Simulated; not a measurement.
# Sb2As2Na2, r2SCAN: a self-consistent calculation at fixed positions

Program: an electronic-structure code (development build), plane waves with its own PAW datasets. The cell is a known structure type with other elements put in, at an estimated volume. It was generated, and needn't be a real material.

## Input

Lengths are in Å, energies in eV and positions fractional. Keys for the starting density, mixing and convergence are left out.

```yaml
crystal:
  lattice:
    - [2.056131, 3.561322, 0.0]
    - [-2.056131, 3.561322, 0.0]
    - [0.0, 0.0, 12.05103]
  atoms:
    - { symbol: Sb, position: [0.0, 0.0, 0.35787] }
    - { symbol: Sb, position: [0.0, 0.0, 0.85787] }
    - { symbol: As, position: [0.33333, 0.33334, 0.4737] }
    - { symbol: As, position: [0.66667, 0.66666, 0.9737] }
    - { symbol: Na, position: [0.66667, 0.66666, 0.6437] }
    - { symbol: Na, position: [0.33333, 0.33334, 0.1437] }
kpoints:
  mp_grid: { grid: [5, 5, 2], shift: [0.0, 0.0, 0.5] }
magnetization:
  spin_polarized: false
scf:
  occupations: { method: fermi_dirac }
  lower_state_search: "off"
hamiltonian:
  pseudopotentials: { kind: paw }
  xc: r2scan
basis:
  ecutwfc: 500
```

## Result

- Free energy: -25705.6938 eV per cell, -4284.2823 eV per atom (its zero depends on the PAW datasets)
- Energy extrapolated to zero smearing: -25705.6265 eV per cell
- Valence electrons: 78
- k-points at the start of the run: 5
- Spin: not polarised

Electrons near each atom are the smooth valence density's integral over a sphere (radii in Å: Sb 1.40, As 1.40, Na 1.40). The spheres may overlap, only waves up to 11 Å⁻¹ are summed, and the values aren't ionic charges.

| Atom | Electrons |
|---|---|
| Sb 1 | 13.02 |
| Sb 2 | 13.02 |
| As 3 | 13.98 |
| As 4 | 13.98 |
| Na 5 | 8.18 |
| Na 6 | 8.18 |

Long-wave Fourier components of the smooth valence density, as its integral over the cell times exp(-iG·r), in electrons:

| h k l | d, Å | Re | Im |
|---|---|---|---|
| 0 0 2 | 6.026 | 16.1 | 18.1 |
| 0 1 0 | 3.561 | 1.95 | 0.00 |
| 1 0 0 | 3.561 | 1.95 | 0.00 |
| 1 1 0 | 3.561 | 1.95 | 0.00 |
| 0 1 1 | 3.415 | -12.5 | 11.2 |
| 0 1 -1 | 3.415 | 12.5 | 11.2 |
| 1 0 1 | 3.415 | -12.5 | 11.2 |
| 1 0 -1 | 3.415 | 12.5 | 11.2 |
| 1 1 1 | 3.415 | 12.5 | -11.2 |
| 1 1 -1 | 3.415 | -12.5 | -11.2 |
| 0 1 2 | 3.066 | -12.0 | 20.8 |
| 0 1 -2 | 3.066 | -12.0 | -20.8 |
| 1 0 2 | 3.066 | -12.0 | 20.8 |
| 1 0 -2 | 3.066 | -12.0 | -20.8 |

This state isn't known to be the ground state.
